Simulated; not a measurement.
# S6P2Zn2, a composed functional: a self-consistent calculation at fixed positions

Program: an electronic-structure code (development build), plane waves with its own PAW datasets. The cell is a known structure type with other elements put in, then strained and with its atoms displaced. It was generated, and needn't be a real material.

## Input

Lengths are in Å, energies in eV and positions fractional. Keys for the starting density, mixing and convergence are left out.

```yaml
crystal:
  lattice:
    - [-0.002999, 6.546831, -0.001386]
    - [3.768197, -3.276048, 4.290053]
    - [3.77064, 3.272596, -4.294839]
  atoms:
    - { symbol: S, position: [0.505209, 0.297136, 0.300122] }
    - { symbol: S, position: [0.507317, 0.699939, 0.685148] }
    - { symbol: P, position: [0.328677, 0.332862, 0.664402] }
    - { symbol: P, position: [0.654536, 0.648969, 0.337407] }
    - { symbol: Zn, position: [0.99214, 0.729954, 0.732562] }
    - { symbol: Zn, position: [0.994726, 0.264532, 0.270584] }
    - { symbol: S, position: [0.47455, 0.228597, 0.777383] }
    - { symbol: S, position: [0.971779, 0.207368, 0.769409] }
    - { symbol: S, position: [0.532641, 0.768453, 0.230339] }
    - { symbol: S, position: [0.004398, 0.774062, 0.222489] }
kpoints:
  mp_grid: { grid: [2, 2, 2], shift: [0, 0, 0] }
magnetization:
  spin_polarized: false
scf:
  occupations: { method: fermi_dirac }
hamiltonian:
  pseudopotentials: { kind: paw }
  xc:
    exchange: pbe
    correlation: pbe
    exx: [{ coeff: 0.272, omega: 1.096 }, { coeff: 0.112 }]
basis:
  ecutwfc: 420
```

## Result

The hybrid ran on the mesh above. Its free energy and density were then corrected to a 4×3×3 mesh, by adding the change that a PBE run showed between the two meshes.

- Free energy: -13562.9459 eV per cell, -1356.2946 eV per atom (its zero depends on the PAW datasets)
- Valence electrons: 70
- k-points at the start of the run: 8
- Spin: not polarised

Electrons near each atom are the smooth valence density's integral over a sphere (radii in Å: S 1.32, P 1.39, Zn 1.40). The spheres may overlap, only waves up to 11 Å⁻¹ are summed, and the values aren't ionic charges.

| Atom | Electrons |
|---|---|
| S 1 | 5.71 |
| S 2 | 5.72 |
| P 3 | 6.10 |
| P 4 | 6.72 |
| Zn 5 | 10.64 |
| Zn 6 | 10.64 |
| S 7 | 5.52 |
| S 8 | 5.58 |
| S 9 | 5.68 |
| S 10 | 5.67 |

Long-wave Fourier components of the smooth valence density, as its integral over the cell times exp(-iG·r), in electrons:

| h k l | d, Å | Re | Im |
|---|---|---|---|
| 0 0 1 | 5.668 | -6.83 | -0.16 |
| 0 1 0 | 5.661 | -5.95 | -0.11 |
| 1 -1 1 | 5.207 | 8.32 | -0.56 |
| 1 0 0 | 5.204 | 8.24 | 1.91 |
| 1 -1 0 | 4.945 | 8.77 | -0.23 |
| 1 0 1 | 4.941 | 7.80 | 0.25 |
| 0 1 -1 | 4.292 | 9.60 | -0.44 |
| 0 1 1 | 3.769 | -4.40 | 0.31 |
| 2 -1 1 | 3.273 | 15.0 | 0.69 |
| 1 0 -1 | 3.242 | -2.15 | -0.35 |
| 1 -1 2 | 3.242 | -2.74 | -0.11 |
| 1 -2 1 | 3.240 | -3.10 | 0.06 |
| 1 1 0 | 3.238 | -2.02 | -0.16 |
| 1 -1 -1 | 3.055 | -13.9 | -0.93 |

This state isn't known to be the ground state.
